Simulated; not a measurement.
# SnF6Rb2, a composed functional: a self-consistent calculation at fixed positions

Program: an electronic-structure code (development build), plane waves with its own PAW datasets. The cell is a known structure type with other elements put in, at an estimated volume. It was generated, and needn't be a real material.

## Input

Lengths are in Å, energies in eV and positions fractional. Keys for the starting density, mixing and convergence are left out.

```yaml
crystal:
  lattice:
    - [0.0, 4.352736, 4.352736]
    - [4.352736, 0.0, 4.352736]
    - [4.352736, 4.352736, 0.0]
  atoms:
    - { symbol: Sn, position: [0.0, 0.0, 0.0] }
    - { symbol: F, position: [0.7601, 0.2399, 0.2399] }
    - { symbol: F, position: [0.2399, 0.7601, 0.2399] }
    - { symbol: F, position: [0.2399, 0.7601, 0.7601] }
    - { symbol: F, position: [0.7601, 0.2399, 0.7601] }
    - { symbol: F, position: [0.2399, 0.2399, 0.7601] }
    - { symbol: F, position: [0.7601, 0.7601, 0.2399] }
    - { symbol: Rb, position: [0.25, 0.25, 0.25] }
    - { symbol: Rb, position: [0.75, 0.75, 0.75] }
kpoints:
  mp_grid: { grid: [2, 2, 2], shift: [0, 0, 0] }
magnetization:
  spin_polarized: false
scf:
  occupations: { method: cold, width: 0.0377 }
hamiltonian:
  pseudopotentials: { kind: paw }
  xc: { exchange: pbesol, correlation: pbesol, exx: { coeff: 0.382 } }
basis:
  ecutwfc: 420
```

## Result

The hybrid ran on the mesh above. Its free energy and density were then corrected to a 4×4×4 mesh, by adding the change that a PBEsol run showed between the two meshes.

- Free energy: -17302.3242 eV per cell, -1922.4805 eV per atom (its zero depends on the PAW datasets)
- Valence electrons: 74
- k-points at the start of the run: 3
- Spin: not polarised

Electrons near each atom are the smooth valence density's integral over a sphere (radii in Å: Sn 1.40, F 0.96, Rb 1.40). The spheres may overlap, only waves up to 11 Å⁻¹ are summed, and the values aren't ionic charges.

| Atom | Electrons |
|---|---|
| Sn 1 | 12.25 |
| F 2 | 6.71 |
| F 3 | 6.71 |
| F 4 | 6.71 |
| F 5 | 6.71 |
| F 6 | 6.71 |
| F 7 | 6.71 |
| Rb 8 | 7.45 |
| Rb 9 | 7.45 |

Long-wave Fourier components of the smooth valence density, as its integral over the cell times exp(-iG·r), in electrons:

| h k l | d, Å | Re | Im |
|---|---|---|---|
| 0 0 1 | 5.026 | 13.2 | 0.00 |
| 0 1 0 | 5.026 | 13.2 | 0.00 |
| 1 0 0 | 5.026 | 13.2 | 0.00 |
| 1 1 1 | 5.026 | 13.2 | 0.00 |
| 0 1 1 | 4.353 | 11.0 | 0.00 |
| 1 0 1 | 4.353 | 11.0 | 0.00 |
| 1 1 0 | 4.353 | 11.0 | 0.00 |
| 0 1 -1 | 3.078 | 5.74 | 0.00 |
| 1 0 -1 | 3.078 | 5.74 | 0.00 |
| 1 1 2 | 3.078 | 5.74 | 0.00 |
| 1 2 1 | 3.078 | 5.74 | 0.00 |
| 1 -1 0 | 3.078 | 5.74 | 0.00 |
| 2 1 1 | 3.078 | 5.74 | 0.00 |
| 0 1 2 | 2.625 | 6.50 | 0.00 |

This state isn't known to be the ground state.
